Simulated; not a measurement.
# NdRe3, a composed functional: a self-consistent calculation at fixed positions

Program: an electronic-structure code (development build), plane waves with its own PAW datasets. The cell is a known structure type with other elements put in, then strained and with its atoms displaced. It was generated, and needn't be a real material.

## Input

Lengths are in Å, energies in eV and positions fractional. Keys for the starting density, mixing and convergence are left out.

```yaml
crystal:
  lattice:
    - [3.988894, 0.028519, -0.014984]
    - [0.028519, 3.978631, 0.093667]
    - [-0.014984, 0.093667, 3.966739]
  atoms:
    - { symbol: Nd, position: [0.991871, 0.030931, 0.982167] }
    - { symbol: Re, position: [0.010186, 0.491148, 0.442186] }
    - { symbol: Re, position: [0.466186, 0.005198, 0.479432] }
    - { symbol: Re, position: [0.522982, 0.527003, 0.001968] }
kpoints:
  mp_grid: { grid: [3, 3, 3], shift: [0, 0, 0] }
magnetization:
  spin_polarized: false
scf:
  occupations: { method: gaussian, width: 0.0121 }
hamiltonian:
  pseudopotentials: { kind: paw }
  xc: { preset: r2scan0, exx: 0.054 }
basis:
  ecutwfc: 500
```

## Result

The hybrid ran on the mesh above. Its free energy and density were then corrected to a 5×5×5 mesh, by adding the change that an r2SCAN run showed between the two meshes.

- Free energy: -39978.5760 eV per cell, -9994.6440 eV per atom (its zero depends on the PAW datasets)
- Valence electrons: 59
- k-points at the start of the run: 14
- Spin: not polarised

Electrons near each atom are the smooth valence density's integral over a sphere (radii in Å: Nd 1.40, Re 1.40). The spheres may overlap, only waves up to 11 Å⁻¹ are summed, and the values aren't ionic charges.

| Atom | Electrons |
|---|---|
| Nd 1 | 12.38 |
| Re 2 | 14.04 |
| Re 3 | 13.98 |
| Re 4 | 14.00 |

Long-wave Fourier components of the smooth valence density, as its integral over the cell times exp(-iG·r), in electrons:

| h k l | d, Å | Re | Im |
|---|---|---|---|
| 1 0 0 | 3.989 | -1.30 | -0.94 |
| 0 1 0 | 3.975 | -1.62 | -0.88 |
| 0 0 1 | 3.963 | -0.90 | -4.27 |
| 0 1 1 | 2.875 | -2.25 | 3.41 |
| 1 1 0 | 2.836 | -2.05 | -4.64 |
| 1 0 -1 | 2.823 | -0.99 | 4.55 |
| 1 0 1 | 2.800 | -1.82 | 2.50 |
| 1 -1 0 | 2.795 | -1.62 | 0.70 |
| 0 1 -1 | 2.743 | -2.14 | -1.65 |
| 1 1 1 | 2.338 | 21.2 | 1.83 |
| 1 -1 -1 | 2.327 | 21.2 | -1.26 |
| 1 1 -1 | 2.277 | 20.4 | -4.50 |
| 1 -1 1 | 2.244 | 19.8 | 4.82 |
| 2 0 0 | 1.994 | 15.7 | 0.28 |

This state isn't known to be the ground state.
